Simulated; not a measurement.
# ThN, HSE06: a self-consistent calculation at fixed positions

Program: an electronic-structure code (development build), plane waves with its own PAW datasets. The cell is a known structure type with other elements put in, at an estimated volume. It was generated, and needn't be a real material.

## Input

Lengths are in Å, energies in eV and positions fractional. Keys for the starting density, mixing and convergence are left out.

```yaml
crystal:
  lattice:
    - [0.0, 2.566563, 2.566563]
    - [2.566563, 0.0, 2.566563]
    - [2.566563, 2.566563, 0.0]
  atoms:
    - { symbol: Th, position: [0.0, 0.0, 0.0] }
    - { symbol: "N", position: [0.5, 0.5, 0.5] }
kpoints:
  mp_grid: { grid: [4, 4, 4], shift: [0, 0, 0] }
magnetization:
  spin_polarized: false
scf:
  occupations: { method: fermi_dirac }
hamiltonian:
  pseudopotentials: { kind: paw }
  xc: hse06
basis:
  ecutwfc: 420
```

## Result

The hybrid ran on the mesh above. Its free energy and density were then corrected to a 6×6×6 mesh, by adding the change that a PBE run showed between the two meshes.

- Free energy: -13623.0811 eV per cell, -6811.5405 eV per atom (its zero depends on the PAW datasets)
- Valence electrons: 17
- k-points at the start of the run: 8
- Spin: not polarised

Electrons near each atom are the smooth valence density's integral over a sphere (radii in Å: Th 1.40, N 1.02). The spheres may overlap, only waves up to 11 Å⁻¹ are summed, and the values aren't ionic charges.

| Atom | Electrons |
|---|---|
| Th 1 | 8.63 |
| N 2 | 4.89 |

Long-wave Fourier components of the smooth valence density, as its integral over the cell times exp(-iG·r), in electrons:

| h k l | d, Å | Re | Im |
|---|---|---|---|
| 0 1 0 | 2.964 | 0.26 | 0.00 |
| 1 0 0 | 2.964 | 0.26 | 0.00 |
| 1 1 1 | 2.964 | 0.26 | 0.00 |
| 0 0 1 | 2.964 | 0.26 | 0.00 |
| 0 1 1 | 2.567 | 5.64 | 0.00 |
| 1 0 1 | 2.567 | 5.64 | 0.00 |
| 1 1 0 | 2.567 | 5.64 | 0.00 |
| 1 -1 0 | 1.815 | 2.16 | 0.00 |
| 1 2 1 | 1.815 | 2.16 | 0.00 |
| 2 1 1 | 1.815 | 2.16 | 0.00 |
| 0 1 -1 | 1.815 | 2.16 | 0.00 |
| 1 0 -1 | 1.815 | 2.16 | 0.00 |
| 1 1 2 | 1.815 | 2.16 | 0.00 |
| 0 2 1 | 1.548 | -1.16 | 0.00 |

This state isn't known to be the ground state.
